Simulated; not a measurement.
# Sb4As4Ca2, PBE: a self-consistent calculation at fixed positions

Program: an electronic-structure code (development build), plane waves with its own PAW datasets. The cell is a known structure type with other elements put in, at an estimated volume. It was generated, and needn't be a real material.

## Input

Lengths are in Å, energies in eV and positions fractional. Keys for the starting density, mixing and convergence are left out.

```yaml
crystal:
  lattice:
    - [4.268321, 0.0, 0.0]
    - [-2.134161, 3.696478, 0.0]
    - [0.0, 0.0, 18.2393]
  atoms:
    - { symbol: Sb, position: [0.33333, 0.66667, 0.17198] }
    - { symbol: Sb, position: [0.66667, 0.33333, 0.67198] }
    - { symbol: Sb, position: [0.33333, 0.66667, 0.32802] }
    - { symbol: Sb, position: [0.66667, 0.33333, 0.82802] }
    - { symbol: As, position: [0.33333, 0.66667, 0.60362] }
    - { symbol: As, position: [0.66667, 0.33333, 0.10362] }
    - { symbol: As, position: [0.33333, 0.66667, 0.89638] }
    - { symbol: As, position: [0.66667, 0.33333, 0.39638] }
    - { symbol: Ca, position: [0.0, 0.0, 0.0] }
    - { symbol: Ca, position: [0.0, 0.0, 0.5] }
kpoints:
  mp_grid: { grid: [5, 5, 1], shift: [0.0, 0.0, 0.5] }
magnetization:
  spin_polarized: false
scf:
  occupations: { method: fermi_dirac }
  lower_state_search: "off"
hamiltonian:
  pseudopotentials: { kind: paw }
  xc: pbe
basis:
  ecutwfc: 420
```

## Result

- Free energy: -48997.3624 eV per cell, -4899.7362 eV per atom (its zero depends on the PAW datasets)
- Energy extrapolated to zero smearing: -48997.2250 eV per cell
- Valence electrons: 140
- k-points at the start of the run: 5
- Spin: not polarised

Electrons near each atom are the smooth valence density's integral over a sphere (radii in Å: Sb 1.40, As 1.40, Ca 1.40). The spheres may overlap, only waves up to 11 Å⁻¹ are summed, and the values aren't ionic charges.

| Atom | Electrons |
|---|---|
| Sb 1 | 13.03 |
| Sb 2 | 13.03 |
| Sb 3 | 13.03 |
| Sb 4 | 13.03 |
| As 5 | 14.05 |
| As 6 | 14.05 |
| As 7 | 14.05 |
| As 8 | 14.05 |
| Ca 9 | 8.40 |
| Ca 10 | 8.40 |

Long-wave Fourier components of the smooth valence density, as its integral over the cell times exp(-iG·r), in electrons:

| h k l | d, Å | Re | Im |
|---|---|---|---|
| 0 0 2 | 9.120 | 2.33 | 0.00 |
| 0 0 4 | 4.560 | -45.3 | 0.00 |
| 0 1 0 | 3.696 | -30.3 | 0.00 |
| 1 -1 0 | 3.696 | -30.3 | 0.00 |
| 1 0 0 | 3.696 | -30.3 | 0.00 |
| 0 1 1 | 3.623 | 7.37 | 0.00 |
| 0 1 -1 | 3.623 | -7.37 | 0.00 |
| 1 0 1 | 3.623 | -7.37 | 0.00 |
| 1 0 -1 | 3.623 | 7.37 | 0.00 |
| 1 -1 1 | 3.623 | 7.37 | 0.00 |
| 1 -1 -1 | 3.623 | -7.37 | 0.00 |
| 0 1 2 | 3.426 | 17.3 | 0.00 |
| 0 1 -2 | 3.426 | 17.3 | 0.00 |
| 1 -1 2 | 3.426 | 17.3 | 0.00 |

This state isn't known to be the ground state.
